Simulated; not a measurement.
# BiN2Lu2, HSE06: a self-consistent calculation at fixed positions

Program: an electronic-structure code (development build), plane waves with its own PAW datasets. The cell is a known structure type with other elements put in, then strained and with its atoms displaced. It was generated, and needn't be a real material.

## Input

Lengths are in Å, energies in eV and positions fractional. Keys for the starting density, mixing and convergence are left out.

```yaml
crystal:
  lattice:
    - [-0.131823, 3.958921, 0.00027]
    - [3.626225, -0.131823, 0.12464]
    - [1.538907, 1.913098, -6.504921]
  atoms:
    - { symbol: Bi, position: [0.051803, 0.055535, 0.971257] }
    - { symbol: "N", position: [0.279902, 0.741808, 0.458022] }
    - { symbol: "N", position: [0.775253, 0.223839, 0.503062] }
    - { symbol: Lu, position: [0.332335, 0.360359, 0.260725] }
    - { symbol: Lu, position: [0.611528, 0.669659, 0.672359] }
kpoints:
  mp_grid: { grid: [3, 3, 2], shift: [0, 0, 0] }
magnetization:
  spin_polarized: false
scf:
  occupations: { method: fermi_dirac }
hamiltonian:
  pseudopotentials: { kind: paw }
  xc: hse06
basis:
  ecutwfc: 420
```

## Result

The hybrid ran on the mesh above. Its free energy and density were then corrected to a 5×5×3 mesh, by adding the change that a PBE run showed between the two meshes.

- Free energy: -42634.0418 eV per cell, -8526.8084 eV per atom (its zero depends on the PAW datasets)
- Valence electrons: 75
- k-points at the start of the run: 10
- Spin: not polarised

Electrons near each atom are the smooth valence density's integral over a sphere (radii in Å: Bi 1.40, N 1.02, Lu 1.40). The spheres may overlap, only waves up to 11 Å⁻¹ are summed, and the values aren't ionic charges.

| Atom | Electrons |
|---|---|
| Bi 1 | 13.01 |
| N 2 | 4.73 |
| N 3 | 4.73 |
| Lu 4 | 23.04 |
| Lu 5 | 23.17 |

Long-wave Fourier components of the smooth valence density, as its integral over the cell times exp(-iG·r), in electrons:

| h k l | d, Å | Re | Im |
|---|---|---|---|
| 0 0 1 | 6.556 | -8.76 | -1.40 |
| 1 0 0 | 3.787 | -15.1 | -7.50 |
| 1 0 1 | 3.780 | -11.4 | -9.67 |
| 0 1 0 | 3.545 | -11.8 | -1.15 |
| 0 1 1 | 3.427 | -13.8 | -4.16 |
| 0 0 2 | 3.278 | -13.1 | -7.79 |
| 1 0 -1 | 2.937 | 38.9 | -5.07 |
| 1 0 2 | 2.926 | 36.1 | 18.5 |
| 0 1 -1 | 2.880 | 35.6 | -13.4 |
| 1 -1 0 | 2.764 | 32.5 | 10.7 |
| 0 1 2 | 2.699 | 33.4 | 8.99 |
| 1 -1 1 | 2.592 | 2.14 | -4.89 |
| 1 1 1 | 2.579 | 29.6 | 5.61 |
| 1 -1 -1 | 2.505 | 5.84 | -3.57 |

This state isn't known to be the ground state.
